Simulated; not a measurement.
# I5B2Sr2N, r2SCAN: a self-consistent calculation at fixed positions

Program: an electronic-structure code (development build), plane waves with its own PAW datasets. The cell is a stack of two films. It was generated, and needn't be a real material.

## Input

Lengths are in Å, energies in eV and positions fractional. Keys for the starting density, mixing and convergence are left out.

```yaml
crystal:
  lattice:
    - [8.17416, 0.003335, -0.029123]
    - [-0.487003, -4.105805, -0.00528]
    - [-0.031358, 0.015063, 8.852807]
  atoms:
    - { symbol: I, position: [0.621285, 0.309496, 0.417869] }
    - { symbol: I, position: [0.225503, 0.833661, 0.120742] }
    - { symbol: B, position: [0.435179, 0.81914, 0.432626] }
    - { symbol: B, position: [0.425526, 0.346024, 0.149847] }
    - { symbol: I, position: [0.139081, 0.275208, 0.423046] }
    - { symbol: I, position: [0.720562, 0.832305, 0.149081] }
    - { symbol: I, position: [0.815, 0.453833, 0.837097] }
    - { symbol: Sr, position: [0.458589, 0.825924, 0.908119] }
    - { symbol: Sr, position: [0.125311, 0.138833, 0.757243] }
    - { symbol: "N", position: [0.338411, 0.729534, 0.669028] }
kpoints:
  mp_grid: { grid: [3, 5, 2], shift: [0.5, 0.5, 0.0] }
magnetization:
  spin_polarized: false
scf:
  occupations: { method: fermi_dirac }
  lower_state_search: "off"
hamiltonian:
  pseudopotentials: { kind: paw }
  xc: r2scan
basis:
  ecutwfc: 500
```

## Result

- Free energy: -45443.0152 eV per cell, -4544.3015 eV per atom (its zero depends on the PAW datasets)
- Energy extrapolated to zero smearing: -45442.8974 eV per cell
- Valence electrons: 116
- k-points at the start of the run: 16
- Spin: not polarised

Electrons near each atom are the smooth valence density's integral over a sphere (radii in Å: I 1.40, B 1.15, Sr 1.40, N 1.02). The spheres may overlap, only waves up to 11 Å⁻¹ are summed, and the values aren't ionic charges.

| Atom | Electrons |
|---|---|
| I 1 | 14.99 |
| I 2 | 15.18 |
| B 3 | 2.05 |
| B 4 | 2.11 |
| I 5 | 15.10 |
| I 6 | 15.13 |
| I 7 | 15.15 |
| Sr 8 | 8.26 |
| Sr 9 | 8.04 |
| N 10 | 4.48 |

Long-wave Fourier components of the smooth valence density, as its integral over the cell times exp(-iG·r), in electrons:

| h k l | d, Å | Re | Im |
|---|---|---|---|
| 0 0 1 | 8.853 | 5.84 | -10.7 |
| 1 0 0 | 8.117 | -5.05 | -1.55 |
| 1 0 -1 | 6.005 | 0.93 | -1.51 |
| 1 0 1 | 5.960 | -1.54 | 14.8 |
| 0 0 2 | 4.426 | -0.52 | 10.4 |
| 0 1 0 | 4.106 | -0.11 | -0.70 |
| 2 0 0 | 4.058 | -27.9 | -20.4 |
| 1 0 -2 | 3.898 | 3.92 | -6.28 |
| 1 0 2 | 3.874 | -18.8 | -4.30 |
| 1 -1 0 | 3.852 | -5.70 | -3.20 |
| 0 1 -1 | 3.729 | 3.77 | 42.4 |
| 0 1 1 | 3.720 | 13.8 | 21.5 |
| 2 0 -1 | 3.700 | 9.07 | 9.93 |
| 2 0 1 | 3.679 | -34.9 | 30.1 |

This state isn't known to be the ground state.
